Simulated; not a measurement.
# Sc4Si4Sm4, PBE: a self-consistent calculation at fixed positions

Program: an electronic-structure code (development build), plane waves with its own PAW datasets. The cell is strained, with displaced atoms. It was generated, and needn't be a real material.

## Input

Lengths are in Å, energies in eV and positions fractional. Keys for the starting density, mixing and convergence are left out.

```yaml
crystal:
  lattice:
    - [-0.044165, 8.665035, 0.150845]
    - [4.390683, -0.022083, -0.1094]
    - [2.384331, 2.017312, -7.48179]
  atoms:
    - { symbol: Sc, position: [0.26976, 0.028148, 0.990856] }
    - { symbol: Sc, position: [0.717596, 0.052552, 0.013336] }
    - { symbol: Sc, position: [0.997506, 0.508936, 0.010568] }
    - { symbol: Sc, position: [0.507314, 0.483886, 0.034292] }
    - { symbol: Si, position: [0.03697, 0.050676, 0.801893] }
    - { symbol: Si, position: [0.559258, 0.096162, 0.754416] }
    - { symbol: Si, position: [0.451844, 0.886238, 0.251323] }
    - { symbol: Si, position: [0.933252, 0.849377, 0.251911] }
    - { symbol: Sm, position: [0.154109, 0.368247, 0.320015] }
    - { symbol: Sm, position: [0.655585, 0.269537, 0.372729] }
    - { symbol: Sm, position: [0.309994, 0.708872, 0.64196] }
    - { symbol: Sm, position: [0.866499, 0.675593, 0.642445] }
kpoints:
  mp_grid: { grid: [2, 4, 3], shift: [0.5, 0.0, 0.5] }
magnetization:
  spin_polarized: false
scf:
  occupations: { method: fermi_dirac }
  lower_state_search: "off"
hamiltonian:
  pseudopotentials: { kind: paw }
  xc: pbe
basis:
  ecutwfc: 420
```

## Result

- Free energy: -44051.6431 eV per cell, -3670.9703 eV per atom (its zero depends on the PAW datasets)
- Energy extrapolated to zero smearing: -44049.9826 eV per cell
- Valence electrons: 124
- k-points at the start of the run: 12
- Spin: not polarised

Electrons near each atom are the smooth valence density's integral over a sphere (radii in Å: Sc 1.40, Si 1.40, Sm 1.40). The spheres may overlap, only waves up to 11 Å⁻¹ are summed, and the values aren't ionic charges.

| Atom | Electrons |
|---|---|
| Sc 1 | 9.61 |
| Sc 2 | 9.73 |
| Sc 3 | 9.73 |
| Sc 4 | 9.71 |
| Si 5 | 3.41 |
| Si 6 | 3.29 |
| Si 7 | 3.47 |
| Si 8 | 3.33 |
| Sm 9 | 13.75 |
| Sm 10 | 13.73 |
| Sm 11 | 13.68 |
| Sm 12 | 13.70 |

Long-wave Fourier components of the smooth valence density, as its integral over the cell times exp(-iG·r), in electrons:

| h k l | d, Å | Re | Im |
|---|---|---|---|
| 1 0 0 | 8.397 | 1.19 | -1.27 |
| 0 0 1 | 7.454 | 6.64 | -4.13 |
| 1 0 1 | 6.418 | -1.31 | 2.03 |
| 1 0 -1 | 4.995 | -3.49 | -4.15 |
| 0 1 1 | 4.268 | -17.7 | -1.77 |
| 2 0 0 | 4.199 | -9.91 | -3.37 |
| 0 1 0 | 4.150 | -10.7 | -1.53 |
| 2 0 1 | 4.119 | -15.1 | -4.65 |
| 1 1 1 | 3.881 | 1.06 | -1.44 |
| 1 -1 0 | 3.862 | -14.1 | -3.51 |
| 1 0 2 | 3.770 | -7.28 | 4.44 |
| 1 -1 -1 | 3.732 | -3.57 | 0.75 |
| 0 0 2 | 3.727 | 10.4 | -5.07 |
| 1 1 0 | 3.594 | -2.02 | 9.30 |

This state isn't known to be the ground state.
